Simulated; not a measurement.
# Na2B2Cl8, PBE: a self-consistent calculation at fixed positions

Program: an electronic-structure code (development build), plane waves with its own PAW datasets. The system is an isolated atom, molecule or cluster in a periodic box.

## Input

Lengths are in Å, energies in eV and positions fractional. Keys for the starting density, mixing and convergence are left out.

```yaml
crystal:
  lattice:
    - [16.3731, 0.0, 0.0]
    - [0.0, 16.3731, 0.0]
    - [0.0, 0.0, 16.3731]
  atoms:
    - { symbol: Na, position: [0.334239188, 0.556096382, 0.5] }
    - { symbol: B, position: [0.334239188, 0.332434678, 0.5] }
    - { symbol: Cl, position: [0.334239188, 0.39178827, 0.418845119] }
    - { symbol: Cl, position: [0.334239188, 0.39178827, 0.581154881] }
    - { symbol: Cl, position: [0.5, 0.5, 0.5] }
    - { symbol: Na, position: [0.581201065, 0.329901293, 0.5] }
    - { symbol: Cl, position: [0.581201065, 0.353787495, 0.664174263] }
    - { symbol: Cl, position: [0.581201065, 0.353787495, 0.335825737] }
    - { symbol: B, position: [0.581201065, 0.558629767, 0.5] }
    - { symbol: Cl, position: [0.581201065, 0.617983358, 0.418845119] }
    - { symbol: Cl, position: [0.581201065, 0.617983358, 0.581154881] }
    - { symbol: Cl, position: [0.662402131, 0.5, 0.5] }
kpoints:
  mp_grid: { grid: [1, 1, 1], shift: [0.0, 0.0, 0.0] }
magnetization:
  spin_polarized: false
scf:
  occupations: { method: fermi_dirac }
  lower_state_search: "off"
hamiltonian:
  pseudopotentials: { kind: paw }
  xc: pbe
basis:
  ecutwfc: 420
```

## Result

- Free energy: -11924.2819 eV per cell, -993.6902 eV per atom (its zero depends on the PAW datasets)
- Energy extrapolated to zero smearing: -11924.0455 eV per cell
- Valence electrons: 80
- k-points at the start of the run: 1
- Spin: not polarised

Electrons near each atom are the smooth valence density's integral over a sphere (radii in Å: Na 1.40, B 1.15, Cl 1.28). The spheres may overlap, only waves up to 11 Å⁻¹ are summed, and the values aren't ionic charges.

| Atom | Electrons |
|---|---|
| Na 1 | 8.08 |
| B 2 | 3.43 |
| Cl 3 | 6.44 |
| Cl 4 | 6.44 |
| Cl 5 | 6.57 |
| Na 6 | 8.18 |
| Cl 7 | 6.06 |
| Cl 8 | 6.06 |
| B 9 | 4.99 |
| Cl 10 | 6.52 |
| Cl 11 | 6.52 |
| Cl 12 | 6.52 |

Long-wave Fourier components of the smooth valence density, as its integral over the cell times exp(-iG·r), in electrons:

| h k l | d, Å | Re | Im |
|---|---|---|---|
| 0 0 1 | 16.373 | -67.7 | 0.00 |
| 0 1 0 | 16.373 | -59.4 | -16.7 |
| 1 0 0 | 16.373 | -57.7 | 3.85 |
| 0 1 1 | 11.578 | 51.4 | 10.9 |
| 0 1 -1 | 11.578 | 51.4 | 10.9 |
| 1 0 1 | 11.578 | 48.1 | -0.96 |
| 1 0 -1 | 11.578 | 48.1 | -0.96 |
| 1 1 0 | 11.578 | 39.2 | 9.99 |
| 1 -1 0 | 11.578 | 45.0 | -12.5 |
| 1 1 1 | 9.453 | -32.0 | -7.21 |
| 1 1 -1 | 9.453 | -32.0 | -7.21 |
| 1 -1 1 | 9.453 | -39.8 | 6.54 |
| 1 -1 -1 | 9.453 | -39.8 | 6.54 |
| 0 0 2 | 8.187 | 41.3 | 0.00 |

This state isn't known to be the ground state.
